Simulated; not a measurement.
# Th2N3, a composed functional: a self-consistent calculation at fixed positions

Program: an electronic-structure code (development build), plane waves with its own PAW datasets. The cell matches entry 4328598 of the Crystallography Open Database, at 0.974 times its volume per atom.

## Input

Lengths are in Å, energies in eV and positions fractional. Keys for the starting density, mixing and convergence are left out.

```yaml
crystal:
  lattice:
    - [3.85188717, 0.0, 0.0]
    - [-1.92594358, 3.33583045, 0.0]
    - [0.0, 0.0, 6.13109802]
  atoms:
    - { symbol: Th, position: [0.3333, 0.6667, 0.24168] }
    - { symbol: Th, position: [0.6667, 0.3333, 0.75832] }
    - { symbol: "N", position: [0.0, 0.0, 0.0] }
    - { symbol: "N", position: [0.3333, 0.6667, 0.64973] }
    - { symbol: "N", position: [0.6667, 0.3333, 0.35027] }
kpoints:
  mp_grid: { grid: [5, 5, 3], shift: [0.0, 0.0, 0.5] }
magnetization:
  spin_polarized: false
scf:
  occupations: { method: gaussian, width: 0.0104 }
  lower_state_search: "off"
hamiltonian:
  pseudopotentials: { kind: paw }
  xc: { exchange: rpbe, correlation: lyp }
basis:
  ecutwfc: 420
```

## Result

- Free energy: -27630.2551 eV per cell, -5526.0510 eV per atom (its zero depends on the PAW datasets)
- Energy extrapolated to zero smearing: -27630.2549 eV per cell
- Valence electrons: 39
- k-points at the start of the run: 24
- Spin: not polarised

Electrons near each atom are the smooth valence density's integral over a sphere (radii in Å: Th 1.40, N 1.02). The spheres may overlap, only waves up to 11 Å⁻¹ are summed, and the values aren't ionic charges.

| Atom | Electrons |
|---|---|
| Th 1 | 8.76 |
| Th 2 | 8.76 |
| N 3 | 4.78 |
| N 4 | 4.98 |
| N 5 | 4.98 |

Long-wave Fourier components of the smooth valence density, as its integral over the cell times exp(-iG·r), in electrons:

| h k l | d, Å | Re | Im |
|---|---|---|---|
| 0 0 1 | 6.131 | 0.07 | 0.00 |
| 1 -1 0 | 3.336 | -4.79 | 0.00 |
| 0 1 0 | 3.336 | -4.78 | 0.00 |
| 1 0 0 | 3.336 | -4.78 | 0.00 |
| 0 0 2 | 3.066 | -6.87 | 0.00 |
| 1 -1 1 | 2.930 | 6.97 | 0.00 |
| 1 -1 -1 | 2.930 | 3.80 | 0.00 |
| 0 1 1 | 2.930 | 6.96 | 0.00 |
| 0 1 -1 | 2.930 | 3.80 | 0.00 |
| 1 0 1 | 2.930 | 3.80 | 0.00 |
| 1 0 -1 | 2.930 | 6.96 | 0.00 |
| 1 -1 2 | 2.257 | 9.79 | 0.00 |
| 1 -1 -2 | 2.257 | 0.58 | 0.00 |
| 0 1 2 | 2.257 | 9.79 | 0.00 |

This state isn't known to be the ground state.
